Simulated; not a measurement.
# Hg2La2Rb2S6, r2SCAN: a self-consistent calculation at fixed positions

Program: an electronic-structure code (development build), plane waves with its own PAW datasets. The cell is a known structure type with other elements put in, then strained and with its atoms displaced. It was generated, and needn't be a real material.

## Input

Lengths are in Å, energies in eV and positions fractional. Keys for the starting density, mixing and convergence are left out.

```yaml
crystal:
  lattice:
    - [4.323854, -0.072555, -0.043021]
    - [2.291596, -7.785786, -0.030911]
    - [0.111509, -0.013634, -11.325808]
  atoms:
    - { symbol: Hg, position: [0.467653, 0.104732, 0.75065] }
    - { symbol: Hg, position: [0.48341, 0.944282, 0.25419] }
    - { symbol: La, position: [0.019908, 0.001206, 0.986582] }
    - { symbol: La, position: [0.026837, 0.001136, 0.499031] }
    - { symbol: Rb, position: [0.741952, 0.49043, 0.768664] }
    - { symbol: Rb, position: [0.250881, 0.490885, 0.254056] }
    - { symbol: S, position: [0.348768, 0.245211, 0.946463] }
    - { symbol: S, position: [0.66992, 0.750444, 0.437449] }
    - { symbol: S, position: [0.65033, 0.747447, 0.061933] }
    - { symbol: S, position: [0.319182, 0.266251, 0.570879] }
    - { symbol: S, position: [0.057001, 0.891073, 0.728518] }
    - { symbol: S, position: [0.905189, 0.129881, 0.234552] }
kpoints:
  mp_grid: { grid: [4, 3, 2], shift: [0.0, 0.5, 0.0] }
magnetization:
  spin_polarized: false
scf:
  occupations: { method: fermi_dirac }
  lower_state_search: "off"
hamiltonian:
  pseudopotentials: { kind: paw }
  xc: r2scan
basis:
  ecutwfc: 500
```

## Result

- Free energy: -52193.3664 eV per cell, -4349.4472 eV per atom (its zero depends on the PAW datasets)
- Energy extrapolated to zero smearing: -52193.3664 eV per cell
- Valence electrons: 116
- k-points at the start of the run: 14
- Spin: not polarised

Electrons near each atom are the smooth valence density's integral over a sphere (radii in Å: Hg 1.40, La 1.40, Rb 1.40, S 1.32). The spheres may overlap, only waves up to 11 Å⁻¹ are summed, and the values aren't ionic charges.

| Atom | Electrons |
|---|---|
| Hg 1 | 18.69 |
| Hg 2 | 18.60 |
| La 3 | 8.09 |
| La 4 | 8.10 |
| Rb 5 | 7.44 |
| Rb 6 | 7.44 |
| S 7 | 5.35 |
| S 8 | 5.26 |
| S 9 | 5.24 |
| S 10 | 5.33 |
| S 11 | 5.33 |
| S 12 | 5.31 |

Long-wave Fourier components of the smooth valence density, as its integral over the cell times exp(-iG·r), in electrons:

| h k l | d, Å | Re | Im |
|---|---|---|---|
| 0 0 1 | 11.324 | 0.33 | 0.67 |
| 0 1 0 | 7.746 | 42.0 | -6.39 |
| 0 1 1 | 6.399 | 17.2 | -2.85 |
| 0 1 -1 | 6.388 | -18.7 | 0.38 |
| 0 0 2 | 5.662 | -28.0 | 1.33 |
| 0 1 2 | 4.575 | -9.46 | 4.86 |
| 0 1 -2 | 4.567 | -8.17 | 6.07 |
| 1 1 0 | 4.199 | -21.2 | -1.54 |
| 1 0 0 | 4.127 | -19.9 | -5.75 |
| 1 1 1 | 3.963 | -6.87 | 0.40 |
| 1 1 -1 | 3.912 | 7.76 | -1.97 |
| 1 0 1 | 3.901 | -1.83 | 2.41 |
| 0 2 0 | 3.873 | 22.6 | -3.29 |
| 1 0 -1 | 3.855 | 0.10 | 0.48 |

This state isn't known to be the ground state.
